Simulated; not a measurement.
# B2YCo3, PBE: a self-consistent calculation at fixed positions

Program: an electronic-structure code (development build), plane waves with its own PAW datasets. The cell is a known structure type with other elements put in, then strained and with its atoms displaced. It was generated, and needn't be a real material.

## Input

Lengths are in Å, energies in eV and positions fractional. Keys for the starting density, mixing and convergence are left out.

```yaml
crystal:
  lattice:
    - [2.596783, 4.498222, 0.073674]
    - [2.67215, -4.541783, -0.074963]
    - [0.020669, -0.049177, -3.004227]
  atoms:
    - { symbol: B, position: [0.332369, 0.682432, 0.000857] }
    - { symbol: B, position: [0.664059, 0.310815, 0.98375] }
    - { symbol: "Y", position: [0.996496, 0.032305, 0.962625] }
    - { symbol: Co, position: [0.529584, 0.999426, 0.527192] }
    - { symbol: Co, position: [0.010975, 0.477831, 0.478135] }
    - { symbol: Co, position: [0.495635, 0.497431, 0.454152] }
kpoints:
  mp_grid: { grid: [4, 4, 6], shift: [0.0, 0.5, 0.5] }
magnetization:
  spin_polarized: false
scf:
  occupations: { method: fermi_dirac, width: 0.0691 }
  lower_state_search: "off"
hamiltonian:
  pseudopotentials: { kind: paw }
  xc: pbe
basis:
  ecutwfc: 420
```

## Result

- Free energy: -19540.9752 eV per cell, -3256.8292 eV per atom (its zero depends on the PAW datasets)
- Energy extrapolated to zero smearing: -19540.9466 eV per cell
- Valence electrons: 68
- k-points at the start of the run: 48
- Spin: not polarised

Electrons near each atom are the smooth valence density's integral over a sphere (radii in Å: B 1.15, Y 1.40, Co 1.39). The spheres may overlap, only waves up to 11 Å⁻¹ are summed, and the values aren't ionic charges.

| Atom | Electrons |
|---|---|
| B 1 | 2.91 |
| B 2 | 2.88 |
| Y 3 | 9.07 |
| Co 4 | 17.25 |
| Co 5 | 17.13 |
| Co 6 | 17.00 |

Long-wave Fourier components of the smooth valence density, as its integral over the cell times exp(-iG·r), in electrons:

| h k l | d, Å | Re | Im |
|---|---|---|---|
| 0 1 0 | 4.584 | -8.82 | -3.86 |
| 1 0 0 | 4.519 | -9.06 | 1.46 |
| 1 -1 0 | 4.518 | -9.28 | 7.77 |
| 0 0 1 | 3.003 | -29.1 | -1.80 |
| 1 1 0 | 2.634 | -5.12 | 1.09 |
| 1 -2 0 | 2.633 | -6.19 | 0.12 |
| 2 -1 0 | 2.596 | -5.77 | -0.43 |
| 1 -1 -1 | 2.539 | 14.2 | -0.93 |
| 0 1 1 | 2.538 | 14.2 | 8.64 |
| 1 0 -1 | 2.514 | 14.4 | -1.61 |
| 1 0 1 | 2.489 | 13.0 | -0.25 |
| 0 1 -1 | 2.486 | 13.9 | -6.73 |
| 1 -1 1 | 2.464 | 13.6 | -6.38 |
| 0 2 0 | 2.292 | 33.7 | 1.85 |

This state isn't known to be the ground state.
